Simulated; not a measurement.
# Ge4Fe4, PBE: a self-consistent calculation at fixed positions

Program: an electronic-structure code (development build), plane waves with its own PAW datasets. The cell is disordered. It was generated, and needn't be a real material.

## Input

Lengths are in Å, energies in eV and positions fractional. Keys for the starting density, mixing and convergence are left out.

```yaml
crystal:
  lattice:
    - [4.955471, -1.2333, -0.437187]
    - [0.131998, 4.49555, -0.364559]
    - [-0.930503, -0.683079, 5.274829]
  atoms:
    - { symbol: Ge, position: [0.787444, 0.676703, 0.702482] }
    - { symbol: Ge, position: [0.305147, 0.529324, 0.673354] }
    - { symbol: Ge, position: [0.214446, 0.852866, 0.04177] }
    - { symbol: Ge, position: [0.448872, 0.085244, 0.762114] }
    - { symbol: Fe, position: [0.44084, 0.471895, 0.256692] }
    - { symbol: Fe, position: [0.959103, 0.591282, 0.307652] }
    - { symbol: Fe, position: [0.994592, 0.247485, 0.884959] }
    - { symbol: Fe, position: [0.723979, 0.991153, 0.159543] }
kpoints:
  mp_grid: { grid: [4, 4, 4], shift: [0.5, 0.5, 0.0] }
magnetization:
  spin_polarized: false
scf:
  occupations: { method: fermi_dirac }
  lower_state_search: "off"
hamiltonian:
  pseudopotentials: { kind: paw }
  xc: pbe
basis:
  ecutwfc: 420
```

## Result

- Free energy: -35096.1452 eV per cell, -4387.0181 eV per atom (its zero depends on the PAW datasets)
- Energy extrapolated to zero smearing: -35095.9178 eV per cell
- Valence electrons: 120
- k-points at the start of the run: 32
- Spin: not polarised

Electrons near each atom are the smooth valence density's integral over a sphere (radii in Å: Ge 1.40, Fe 1.40). The spheres may overlap, only waves up to 11 Å⁻¹ are summed, and the values aren't ionic charges.

| Atom | Electrons |
|---|---|
| Ge 1 | 13.30 |
| Ge 2 | 13.53 |
| Ge 3 | 13.49 |
| Ge 4 | 13.27 |
| Fe 5 | 15.72 |
| Fe 6 | 15.81 |
| Fe 7 | 15.99 |
| Fe 8 | 15.67 |

Long-wave Fourier components of the smooth valence density, as its integral over the cell times exp(-iG·r), in electrons:

| h k l | d, Å | Re | Im |
|---|---|---|---|
| 0 0 1 | 5.077 | 16.0 | 1.15 |
| 1 0 0 | 4.825 | 2.27 | -2.22 |
| 0 1 0 | 4.257 | -10.5 | 7.77 |
| 1 0 -1 | 4.104 | -1.29 | -1.56 |
| 0 1 -1 | 3.799 | 14.7 | -13.1 |
| 1 -1 0 | 3.712 | -1.71 | 5.86 |
| 1 0 1 | 3.099 | 14.1 | -3.38 |
| 1 -1 1 | 3.028 | -8.87 | 8.12 |
| 1 -1 -1 | 2.966 | -7.08 | 6.64 |
| 1 1 -1 | 2.943 | -6.95 | 2.43 |
| 0 1 1 | 2.903 | 30.5 | -1.59 |
| 1 1 0 | 2.843 | -7.94 | 13.0 |
| 1 0 -2 | 2.554 | 12.3 | -26.0 |
| 0 0 2 | 2.538 | -34.0 | -6.58 |

This state isn't known to be the ground state.
